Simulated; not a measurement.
# Pd2Ca4F2, LDA: a self-consistent calculation at fixed positions

Program: an electronic-structure code (development build), plane waves with its own PAW datasets. The cell is a known structure type with other elements put in, then strained and with its atoms displaced. It was generated, and needn't be a real material.

## Input

Lengths are in Å, energies in eV and positions fractional. Keys for the starting density, mixing and convergence are left out.

```yaml
crystal:
  lattice:
    - [3.60199, 0.008366, 0.014932]
    - [1.779896, -8.869464, 0.046799]
    - [-0.020509, 0.021421, -4.971698]
  atoms:
    - { symbol: Pd, position: [0.041562, 0.926767, 0.747461] }
    - { symbol: Pd, position: [0.962243, 0.081412, 0.245881] }
    - { symbol: Ca, position: [0.211715, 0.572286, 0.756911] }
    - { symbol: Ca, position: [0.781515, 0.430247, 0.257441] }
    - { symbol: F, position: [0.800211, 0.384303, 0.761932] }
    - { symbol: F, position: [0.194123, 0.615195, 0.251378] }
    - { symbol: Ca, position: [0.393574, 0.203503, 0.743949] }
    - { symbol: Ca, position: [0.594851, 0.797403, 0.247863] }
kpoints:
  mp_grid: { grid: [5, 2, 4], shift: [0.5, 0.0, 0.5] }
magnetization:
  spin_polarized: false
scf:
  occupations: { method: gaussian, width: 0.2981 }
  lower_state_search: "off"
hamiltonian:
  pseudopotentials: { kind: paw }
  xc: lda
basis:
  ecutwfc: 420
```

## Result

- Free energy: -22372.9133 eV per cell, -2796.6142 eV per atom (its zero depends on the PAW datasets)
- Energy extrapolated to zero smearing: -22372.7848 eV per cell
- Valence electrons: 90
- k-points at the start of the run: 20
- Spin: not polarised

Electrons near each atom are the smooth valence density's integral over a sphere (radii in Å: Pd 1.40, Ca 1.40, F 0.96). The spheres may overlap, only waves up to 11 Å⁻¹ are summed, and the values aren't ionic charges.

| Atom | Electrons |
|---|---|
| Pd 1 | 17.14 |
| Pd 2 | 17.14 |
| Ca 3 | 8.59 |
| Ca 4 | 8.60 |
| F 5 | 6.69 |
| F 6 | 6.69 |
| Ca 7 | 8.48 |
| Ca 8 | 8.47 |

Long-wave Fourier components of the smooth valence density, as its integral over the cell times exp(-iG·r), in electrons:

| h k l | d, Å | Re | Im |
|---|---|---|---|
| 0 1 0 | 8.873 | 9.06 | -0.68 |
| 0 0 1 | 4.971 | 0.34 | -0.01 |
| 0 2 0 | 4.437 | 14.9 | -0.93 |
| 0 1 -1 | 4.353 | -2.17 | -0.37 |
| 0 1 1 | 4.321 | 1.76 | 0.40 |
| 1 0 0 | 3.533 | 21.6 | -0.54 |
| 1 1 0 | 3.527 | 22.5 | -1.19 |
| 0 2 -1 | 3.325 | 15.9 | -1.08 |
| 0 2 1 | 3.296 | -15.5 | 0.61 |
| 1 -1 0 | 3.083 | 4.82 | 0.02 |
| 1 2 0 | 3.070 | 4.71 | -1.24 |
| 0 3 0 | 2.958 | -2.44 | -0.02 |
| 1 1 -1 | 2.890 | 12.8 | -0.25 |
| 1 0 -1 | 2.889 | -12.1 | 0.03 |

This state isn't known to be the ground state.
